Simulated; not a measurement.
# SH2, PBE: a self-consistent calculation at fixed positions

Program: an electronic-structure code (development build), plane waves with its own PAW datasets. The cell is a known structure type with other elements put in, then strained and with its atoms displaced. It was generated, and needn't be a real material.

## Input

Lengths are in Å, energies in eV and positions fractional. Keys for the starting density, mixing and convergence are left out.

```yaml
crystal:
  lattice:
    - [-0.053609, 2.955015, 2.911379]
    - [2.904905, -0.014794, 2.872564]
    - [2.920307, 2.931602, -0.030197]
  atoms:
    - { symbol: S, position: [0.072704, 0.938473, 0.965766] }
    - { symbol: H, position: [0.308089, 0.260258, 0.216395] }
    - { symbol: H, position: [0.699169, 0.817705, 0.673683] }
kpoints:
  mp_grid: { grid: [5, 5, 5], shift: [0.0, 0.5, 0.5] }
magnetization:
  spin_polarized: false
scf:
  occupations: { method: fermi_dirac }
  lower_state_search: "off"
hamiltonian:
  pseudopotentials: { kind: paw }
  xc: pbe
basis:
  ecutwfc: 420
```

## Result

- Free energy: -929.6629 eV per cell, -309.8876 eV per atom (its zero depends on the PAW datasets)
- Energy extrapolated to zero smearing: -929.6603 eV per cell
- Valence electrons: 8
- k-points at the start of the run: 63
- Spin: not polarised

Electrons near each atom are the smooth valence density's integral over a sphere (radii in Å: S 1.32, H 0.66). The spheres may overlap, only waves up to 11 Å⁻¹ are summed, and the values aren't ionic charges.

| Atom | Electrons |
|---|---|
| S 1 | 4.81 |
| H 2 | 0.38 |
| H 3 | 0.39 |

Long-wave Fourier components of the smooth valence density, as the integral over the cell of the density times exp(-iG·r), in electrons:

| h k l | d, Å | Re | Im |
|---|---|---|---|
| 1 0 0 | 3.430 | 2.37 | -1.40 |
| 0 0 1 | 3.394 | 2.81 | 0.60 |
| 0 1 0 | 3.370 | 2.97 | 1.10 |
| 1 1 1 | 3.348 | 3.23 | 0.44 |
| 1 0 1 | 2.950 | 1.48 | -0.94 |
| 0 1 1 | 2.939 | 0.94 | 1.32 |
| 1 1 0 | 2.906 | 1.42 | 0.10 |
| 1 -1 0 | 2.096 | 1.17 | -0.52 |
| 1 0 -1 | 2.091 | 1.32 | -0.76 |
| 2 1 1 | 2.073 | 1.31 | -0.20 |
| 1 1 2 | 2.069 | 1.27 | 0.52 |
| 0 1 -1 | 2.068 | 1.34 | -0.23 |
| 1 2 1 | 2.042 | 1.30 | 0.27 |
| 1 -1 -1 | 1.789 | 0.41 | -0.37 |

This state isn't known to be the ground state.
